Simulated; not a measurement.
# SnLuAu, r2SCAN: a self-consistent calculation at fixed positions

Program: an electronic-structure code (development build), plane waves with its own PAW datasets. The cell matches entry 1510228 of the Crystallography Open Database, at 1.036 times its volume per atom.

## Input

Lengths are in Å, energies in eV and positions fractional. Keys for the starting density, mixing and convergence are left out.

```yaml
crystal:
  lattice:
    - [0.0, 3.321532, 3.321532]
    - [3.321532, 0.0, 3.321532]
    - [3.321532, 3.321532, 0.0]
  atoms:
    - { symbol: Sn, position: [0.0, 0.0, 0.0] }
    - { symbol: Lu, position: [0.5, 0.5, 0.5] }
    - { symbol: Au, position: [0.25, 0.25, 0.25] }
kpoints:
  mp_grid: { grid: [5, 5, 5], shift: [0.0, 0.0, 0.0] }
magnetization:
  spin_polarized: false
scf:
  occupations: { method: fermi_dirac }
  lower_state_search: "off"
hamiltonian:
  pseudopotentials: { kind: paw }
  xc: r2scan
basis:
  ecutwfc: 500
```

## Result

- Free energy: -33948.4838 eV per cell, -11316.1613 eV per atom (its zero depends on the PAW datasets)
- Energy extrapolated to zero smearing: -33948.4783 eV per cell
- Valence electrons: 58
- k-points at the start of the run: 10
- Spin: not polarised

Electrons near each atom are the smooth valence density's integral over a sphere (radii in Å: Sn 1.40, Lu 1.40, Au 1.40). The spheres may overlap, only waves up to 11 Å⁻¹ are summed, and the values aren't ionic charges.

| Atom | Electrons |
|---|---|
| Sn 1 | 12.30 |
| Lu 2 | 22.83 |
| Au 3 | 18.04 |

Long-wave Fourier components of the smooth valence density, as its integral over the cell times exp(-iG·r), in electrons:

| h k l | d, Å | Re | Im |
|---|---|---|---|
| 1 1 1 | 3.835 | -9.56 | 14.0 |
| 0 0 1 | 3.835 | -9.56 | -14.0 |
| 0 1 0 | 3.835 | -9.56 | -14.0 |
| 1 0 0 | 3.835 | -9.56 | -14.0 |
| 0 1 1 | 3.321 | 14.3 | 0.00 |
| 1 0 1 | 3.321 | 14.3 | 0.00 |
| 1 1 0 | 3.321 | 14.3 | 0.00 |
| 1 1 2 | 2.349 | 29.8 | 0.00 |
| 1 2 1 | 2.349 | 29.8 | 0.00 |
| 1 -1 0 | 2.349 | 29.8 | 0.00 |
| 2 1 1 | 2.349 | 29.8 | 0.00 |
| 0 1 -1 | 2.349 | 29.8 | 0.00 |
| 1 0 -1 | 2.349 | 29.8 | 0.00 |
| 0 2 1 | 2.003 | -7.40 | 6.91 |

This state isn't known to be the ground state.
